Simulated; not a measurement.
# Er4Se8Ta4, PBE: a self-consistent calculation at fixed positions

Program: an electronic-structure code (development build), plane waves with its own PAW datasets. The cell is a known structure type with other elements put in, then strained and with its atoms displaced. It was generated, and needn't be a real material.

## Input

Lengths are in Å, energies in eV and positions fractional. Keys for the starting density, mixing and convergence are left out.

```yaml
crystal:
  lattice:
    - [6.79295, 3.8e-05, 9.0e-06]
    - [7.7e-05, 13.634401, -0.000311]
    - [6.0e-06, -9.4e-05, 4.12328]
  atoms:
    - { symbol: Er, position: [0.240073, 0.115167, 0.196045] }
    - { symbol: Er, position: [0.244017, 0.853661, 0.758733] }
    - { symbol: Er, position: [0.815588, 0.360942, 0.722284] }
    - { symbol: Er, position: [0.744897, 0.612977, 0.302813] }
    - { symbol: Se, position: [0.483688, 0.025696, 0.763406] }
    - { symbol: Se, position: [0.999655, 0.943289, 0.249221] }
    - { symbol: Se, position: [0.00874, 0.478485, 0.351018] }
    - { symbol: Se, position: [0.583671, 0.534218, 0.77773] }
    - { symbol: Se, position: [0.069776, 0.245174, 0.764589] }
    - { symbol: Se, position: [0.428285, 0.753622, 0.233279] }
    - { symbol: Se, position: [0.60917, 0.274648, 0.19176] }
    - { symbol: Se, position: [0.903578, 0.725231, 0.775427] }
    - { symbol: Ta, position: [0.276366, 0.393158, 0.059672] }
    - { symbol: Ta, position: [0.194347, 0.629757, 0.526033] }
    - { symbol: Ta, position: [0.788238, 0.129083, 0.01309] }
    - { symbol: Ta, position: [0.729053, 0.85033, 0.591265] }
kpoints:
  mp_grid: { grid: [3, 2, 5], shift: [0.5, 0.5, 0.0] }
magnetization:
  spin_polarized: false
scf:
  occupations: { method: fermi_dirac }
  lower_state_search: "off"
hamiltonian:
  pseudopotentials: { kind: paw }
  xc: pbe
basis:
  ecutwfc: 420
```

## Result

- Free energy: -131831.9430 eV per cell, -8239.4964 eV per atom (its zero depends on the PAW datasets)
- Energy extrapolated to zero smearing: -131830.8857 eV per cell
- Valence electrons: 268
- k-points at the start of the run: 15
- Spin: not polarised

Electrons near each atom are the smooth valence density's integral over a sphere (radii in Å: Er 1.40, Se 1.40, Ta 1.40). The spheres may overlap, only waves up to 11 Å⁻¹ are summed, and the values aren't ionic charges.

| Atom | Electrons |
|---|---|
| Er 1 | 20.06 |
| Er 2 | 20.13 |
| Er 3 | 20.40 |
| Er 4 | 20.39 |
| Se 5 | 15.12 |
| Se 6 | 15.09 |
| Se 7 | 15.45 |
| Se 8 | 15.22 |
| Se 9 | 15.35 |
| Se 10 | 15.19 |
| Se 11 | 15.26 |
| Se 12 | 15.58 |
| Ta 13 | 10.90 |
| Ta 14 | 11.05 |
| Ta 15 | 10.99 |
| Ta 16 | 11.19 |

Long-wave Fourier components of the smooth valence density, as its integral over the cell times exp(-iG·r), in electrons:

| h k l | d, Å | Re | Im |
|---|---|---|---|
| 0 1 0 | 13.634 | -8.06 | 6.93 |
| 0 2 0 | 6.817 | -10.2 | 1.03 |
| 1 0 0 | 6.793 | 15.4 | 8.98 |
| 1 1 0 | 6.080 | -3.59 | -41.0 |
| 1 -1 0 | 6.080 | -8.65 | -28.2 |
| 1 2 0 | 4.812 | 1.28 | 10.4 |
| 1 -2 0 | 4.812 | -6.44 | -15.1 |
| 0 3 0 | 4.545 | -1.34 | 0.91 |
| 0 0 1 | 4.123 | 3.75 | 6.95 |
| 0 1 -1 | 3.947 | 21.7 | -30.1 |
| 0 1 1 | 3.947 | 13.3 | -26.3 |
| 1 3 0 | 3.777 | -21.5 | 32.4 |
| 1 -3 0 | 3.777 | 17.0 | 18.6 |
| 0 2 -1 | 3.528 | 25.8 | 6.49 |

This state isn't known to be the ground state.
